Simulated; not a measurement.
# F4Cr, a composed functional: a self-consistent calculation at fixed positions

Program: an electronic-structure code (development build), plane waves with its own PAW datasets. The cell is a known structure type with other elements put in, at an estimated volume. It was generated, and needn't be a real material.

## Input

Lengths are in Å, energies in eV and positions fractional. Keys for the starting density, mixing and convergence are left out.

```yaml
crystal:
  lattice:
    - [0.0, 3.862683, 0.0]
    - [3.862683, 0.0, 0.0]
    - [1.931341, 1.931341, -3.651677]
  atoms:
    - { symbol: F, position: [0.245, 0.245, 0.51] }
    - { symbol: F, position: [0.755, 0.755, 0.49] }
    - { symbol: F, position: [0.5, 0.0, 0.0] }
    - { symbol: F, position: [0.0, 0.5, 0.0] }
    - { symbol: Cr, position: [0.0, 0.0, 0.0] }
kpoints:
  mp_grid: { grid: [5, 5, 5], shift: [0.0, 0.0, 0.5] }
magnetization:
  spin_polarized: false
scf:
  occupations: { method: fermi_dirac }
  lower_state_search: "off"
hamiltonian:
  pseudopotentials: { kind: paw }
  xc:
    exchange: { pbe: { weight: 1.0, kappa: 0.516, mu: 0.2693 } }
    correlation: pbesol
basis:
  ecutwfc: 420
```

## Result

- Free energy: -6637.7563 eV per cell, -1327.5513 eV per atom (its zero depends on the PAW datasets)
- Energy extrapolated to zero smearing: -6637.6390 eV per cell
- Valence electrons: 42
- k-points at the start of the run: 18
- Spin: not polarised

Electrons near each atom are the smooth valence density's integral over a sphere (radii in Å: F 0.96, Cr 1.40). The spheres may overlap, only waves up to 11 Å⁻¹ are summed, and the values aren't ionic charges.

| Atom | Electrons |
|---|---|
| F 1 | 6.64 |
| F 2 | 6.64 |
| F 3 | 6.70 |
| F 4 | 6.70 |
| Cr 5 | 14.54 |

Long-wave Fourier components of the smooth valence density, as its integral over the cell times exp(-iG·r), in electrons:

| h k l | d, Å | Re | Im |
|---|---|---|---|
| 0 0 1 | 3.652 | 10.1 | 0.00 |
| 0 1 0 | 3.414 | 10.1 | 0.00 |
| 0 1 1 | 3.414 | 10.1 | 0.00 |
| 1 0 0 | 3.414 | 10.1 | 0.00 |
| 1 0 1 | 3.414 | 10.1 | 0.00 |
| 1 1 1 | 2.731 | 8.54 | 0.00 |
| 1 -1 0 | 2.731 | 8.54 | 0.00 |
| 1 1 2 | 2.187 | -10.1 | 0.00 |
| 1 1 0 | 2.187 | -10.1 | 0.00 |
| 1 -1 1 | 2.187 | -10.1 | 0.00 |
| 1 -1 -1 | 2.187 | -10.1 | 0.00 |
| 0 1 2 | 2.059 | 5.90 | 0.00 |
| 1 0 2 | 2.059 | 5.90 | 0.00 |
| 0 1 -1 | 2.059 | 5.90 | 0.00 |

This state isn't known to be the ground state.
